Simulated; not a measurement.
# Pt5Br, r2SCAN: a self-consistent calculation at fixed positions

Program: an electronic-structure code (development build), plane waves with its own PAW datasets. The cell is a known structure type with other elements put in, at an estimated volume. It was generated, and needn't be a real material.

## Input

Lengths are in Å, energies in eV and positions fractional. Keys for the starting density, mixing and convergence are left out.

```yaml
crystal:
  lattice:
    - [5.409595, 0.0, 0.0]
    - [-2.704798, 4.684851, 0.0]
    - [0.0, 0.0, 4.35058]
  atoms:
    - { symbol: Pt, position: [0.5, 0.0, 0.5] }
    - { symbol: Pt, position: [0.5, 0.5, 0.5] }
    - { symbol: Pt, position: [0.0, 0.5, 0.5] }
    - { symbol: Pt, position: [0.3333, 0.6667, 0.0] }
    - { symbol: Pt, position: [0.6666, 0.3333, 0.0] }
    - { symbol: Br, position: [0.0, 0.0, 0.0] }
kpoints:
  mp_grid: { grid: [4, 4, 4], shift: [0.0, 0.0, 0.5] }
magnetization:
  spin_polarized: false
scf:
  occupations: { method: fermi_dirac }
  lower_state_search: "off"
hamiltonian:
  pseudopotentials: { kind: paw }
  xc: r2scan
basis:
  ecutwfc: 500
```

## Result

- Free energy: -65474.3953 eV per cell, -10912.3992 eV per atom (its zero depends on the PAW datasets)
- Energy extrapolated to zero smearing: -65474.3024 eV per cell
- Valence electrons: 97
- k-points at the start of the run: 14
- Spin: not polarised

Electrons near each atom are the smooth valence density's integral over a sphere (radii in Å: Pt 1.40, Br 1.40). The spheres may overlap, only waves up to 11 Å⁻¹ are summed, and the values aren't ionic charges.

| Atom | Electrons |
|---|---|
| Pt 1 | 17.07 |
| Pt 2 | 17.07 |
| Pt 3 | 17.07 |
| Pt 4 | 16.96 |
| Pt 5 | 16.96 |
| Br 6 | 5.93 |

Long-wave Fourier components of the smooth valence density, as its integral over the cell times exp(-iG·r), in electrons:

| h k l | d, Å | Re | Im |
|---|---|---|---|
| 0 1 0 | 4.685 | -23.9 | 0.00 |
| 1 0 0 | 4.685 | -23.9 | 0.00 |
| 1 -1 0 | 4.685 | -23.9 | 0.00 |
| 0 0 1 | 4.351 | -9.53 | 0.00 |
| 0 1 1 | 3.188 | 3.06 | 0.00 |
| 0 1 -1 | 3.188 | 3.06 | 0.00 |
| 1 0 1 | 3.188 | 3.06 | 0.00 |
| 1 0 -1 | 3.188 | 3.06 | 0.00 |
| 1 -1 1 | 3.188 | 3.06 | 0.00 |
| 1 -1 -1 | 3.188 | 3.06 | 0.00 |
| 1 1 0 | 2.705 | 12.0 | 0.01 |
| 1 -2 0 | 2.705 | 12.0 | 0.01 |
| 2 -1 0 | 2.705 | 12.0 | 0.01 |
| 0 2 0 | 2.342 | 17.9 | 0.00 |

This state isn't known to be the ground state.
